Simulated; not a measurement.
# Mn4Sn4O12, r2SCAN: a self-consistent calculation at fixed positions

Program: an electronic-structure code (development build), plane waves with its own PAW datasets. The cell is disordered. It was generated, and needn't be a real material.

## Input

Lengths are in Å, energies in eV and positions fractional. Keys for the starting density, mixing and convergence are left out.

```yaml
crystal:
  lattice:
    - [5.435271, -0.38312, -0.785083]
    - [-0.505022, 6.809711, -0.876847]
    - [-0.245766, 0.638904, 6.587534]
  atoms:
    - { symbol: Mn, position: [0.198763, 0.334563, 0.596658], spin: 4.5 }
    - { symbol: Mn, position: [0.322217, 0.774998, 0.818445], spin: 4.5 }
    - { symbol: Mn, position: [0.707685, 0.321613, 0.615753], spin: 4.5 }
    - { symbol: Mn, position: [0.275047, 0.655397, 0.356201], spin: 4.5 }
    - { symbol: Sn, position: [0.538304, 0.448263, 0.959501] }
    - { symbol: Sn, position: [0.865361, 0.137671, 0.25747] }
    - { symbol: Sn, position: [0.042304, 0.446315, 0.988554] }
    - { symbol: Sn, position: [0.372454, 0.217283, 0.248832] }
    - { symbol: O, position: [0.526747, 0.061949, 0.996211] }
    - { symbol: O, position: [0.912114, 0.801783, 0.846018] }
    - { symbol: O, position: [0.382059, 0.973964, 0.477987] }
    - { symbol: O, position: [0.795922, 0.734546, 0.079932] }
    - { symbol: O, position: [0.139299, 0.979633, 0.014877] }
    - { symbol: O, position: [0.048357, 0.960761, 0.626633] }
    - { symbol: O, position: [0.424745, 0.092928, 0.728708] }
    - { symbol: O, position: [0.564566, 0.863295, 0.176692] }
    - { symbol: O, position: [0.004139, 0.140653, 0.820806] }
    - { symbol: O, position: [0.92705, 0.826658, 0.370181] }
    - { symbol: O, position: [0.683463, 0.914405, 0.612995] }
    - { symbol: O, position: [0.775876, 0.53387, 0.283948] }
kpoints:
  mp_grid: { grid: [4, 3, 3], shift: [0.5, 0.5, 0.5] }
magnetization:
  spin_polarized: true
scf:
  occupations: { method: methfessel_paxton, width: 0.0438 }
hamiltonian:
  pseudopotentials: { kind: paw }
  xc: r2scan
basis:
  ecutwfc: 500
```

## Result

- Free energy: -46548.4033 eV per cell, -2327.4202 eV per atom (its zero depends on the PAW datasets)
- Energy extrapolated to zero smearing: -46548.4033 eV per cell
- Valence electrons: 188
- k-points at the start of the run: 18
- Spin: collinear
- Total spin moment of the cell: about -0.8 μB

Electrons near each atom are the smooth valence density's integral over a sphere (radii in Å: Mn 1.40, Sn 1.40, O 0.95). The spheres may overlap, only waves up to 11 Å⁻¹ are summed, and the values aren't ionic charges. The spin moments are the program's own, from other spheres that don't overlap.

| Atom | Electrons | Spin moment, μB |
|---|---|---|
| Mn 1 | 14.14 | 3.80 |
| Mn 2 | 13.84 | 4.15 |
| Mn 3 | 13.98 | -3.95 |
| Mn 4 | 13.73 | -4.15 |
| Sn 5 | 12.46 | 0.00 |
| Sn 6 | 12.24 | 0.01 |
| Sn 7 | 12.43 | 0.00 |
| Sn 8 | 12.45 | 0.00 |
| O 9 | 5.55 | 0.07 |
| O 10 | 5.36 | -0.73 |
| O 11 | 5.49 | 0.15 |
| O 12 | 5.42 | 0.55 |
| O 13 | 5.45 | -0.71 |
| O 14 | 5.36 | -0.62 |
| O 15 | 5.49 | -0.06 |
| O 16 | 5.44 | 0.78 |
| O 17 | 5.48 | -0.26 |
| O 18 | 5.40 | 0.41 |
| O 19 | 5.29 | -0.36 |
| O 20 | 5.45 | 0.33 |

Long-wave Fourier components of the smooth valence density, as the integral over the cell of the density times exp(-iG·r), in electrons:

| h k l | d, Å | Re | Im |
|---|---|---|---|
| 0 1 0 | 6.823 | 5.84 | -10.9 |
| 0 0 1 | 6.499 | 3.89 | 2.59 |
| 1 0 0 | 5.363 | -2.80 | -12.4 |
| 0 1 -1 | 4.835 | -9.32 | 6.46 |
| 1 0 -1 | 4.587 | -8.18 | 4.60 |
| 0 1 1 | 4.587 | -1.87 | 10.9 |
| 1 -1 0 | 4.513 | -6.32 | 0.17 |
| 1 1 0 | 3.972 | 4.86 | 2.33 |
| 1 -1 -1 | 3.946 | 0.46 | -1.22 |
| 1 0 1 | 3.797 | 6.34 | 5.26 |
| 1 1 -1 | 3.682 | -13.4 | -13.9 |
| 1 -1 1 | 3.507 | 6.67 | -9.41 |
| 0 2 0 | 3.411 | -10.1 | 15.5 |
| 0 0 2 | 3.250 | -5.33 | 1.45 |

This state isn't known to be the ground state.
